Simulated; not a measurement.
# F6FeNb, r2SCAN: a self-consistent calculation at fixed positions

Program: an electronic-structure code (development build), plane waves with its own PAW datasets. The cell matches entry 1000243 of the Crystallography Open Database, at 0.971 times its volume per atom.

## Input

Lengths are in Å, energies in eV and positions fractional. Keys for the starting density, mixing and convergence are left out.

```yaml
crystal:
  lattice:
    - [2.68357718, 1.54936589, 4.64484972]
    - [-2.68357718, 1.54936589, 4.64484972]
    - [0.0, -3.09873179, 4.64484972]
  atoms:
    - { symbol: F, position: [0.3454, 0.1687, 0.7457] }
    - { symbol: F, position: [0.7457, 0.3454, 0.1687] }
    - { symbol: F, position: [0.1687, 0.7457, 0.3454] }
    - { symbol: F, position: [0.6546, 0.8313, 0.2543] }
    - { symbol: F, position: [0.2543, 0.6546, 0.8313] }
    - { symbol: F, position: [0.8313, 0.2543, 0.6546] }
    - { symbol: Fe, position: [0.0, 0.0, 0.0] }
    - { symbol: Nb, position: [0.5, 0.5, 0.5] }
kpoints:
  mp_grid: { grid: [4, 4, 4], shift: [0.0, 0.0, 0.0] }
magnetization:
  spin_polarized: true
scf:
  occupations: { method: fermi_dirac }
hamiltonian:
  pseudopotentials: { kind: paw }
  xc: r2scan
basis:
  ecutwfc: 500
```

## Result

- Free energy: -13913.8555 eV per cell, -1739.2319 eV per atom (its zero depends on the PAW datasets)
- Energy extrapolated to zero smearing: -13913.8222 eV per cell
- Valence electrons: 71
- k-points at the start of the run: 36 (the crystal's symmetry wasn't imposed)
- Spin: collinear
- Total spin moment of the cell: about 3.0 μB

Electrons near each atom are the smooth valence density's integral over a sphere (radii in Å: F 0.96, Fe 1.40, Nb 1.40). The spheres may overlap, only waves up to 11 Å⁻¹ are summed, and the values aren't ionic charges. The spin moments are the program's own, from other spheres that don't overlap.

| Atom | Electrons | Spin moment, μB |
|---|---|---|
| F 1 | 6.79 | 0.02 |
| F 2 | 6.79 | 0.02 |
| F 3 | 6.80 | 0.02 |
| F 4 | 6.79 | 0.02 |
| F 5 | 6.79 | 0.02 |
| F 6 | 6.80 | 0.02 |
| Fe 7 | 15.40 | 3.43 |
| Nb 8 | 12.10 | -0.45 |

Long-wave Fourier components of the smooth valence density, as its integral over the cell times exp(-iG·r), in electrons:

| h k l | d, Å | Re | Im |
|---|---|---|---|
| 1 1 1 | 4.645 | 1.78 | 0.00 |
| 0 0 1 | 4.409 | 2.94 | 0.00 |
| 0 1 0 | 4.409 | 2.89 | 0.00 |
| 1 0 0 | 4.409 | 2.94 | 0.00 |
| 1 1 0 | 3.867 | 29.3 | 0.00 |
| 0 1 1 | 3.867 | 29.4 | 0.00 |
| 1 0 1 | 3.867 | 29.4 | 0.00 |
| 1 1 2 | 2.788 | 9.72 | 0.00 |
| 1 2 1 | 2.788 | 9.78 | 0.00 |
| 2 1 1 | 2.788 | 9.73 | 0.00 |
| 0 1 -1 | 2.684 | 3.58 | 0.00 |
| 1 0 -1 | 2.684 | 3.51 | 0.00 |
| 1 -1 0 | 2.684 | 3.61 | 0.00 |
| 2 2 1 | 2.390 | 4.88 | 0.00 |

This state isn't known to be the ground state.
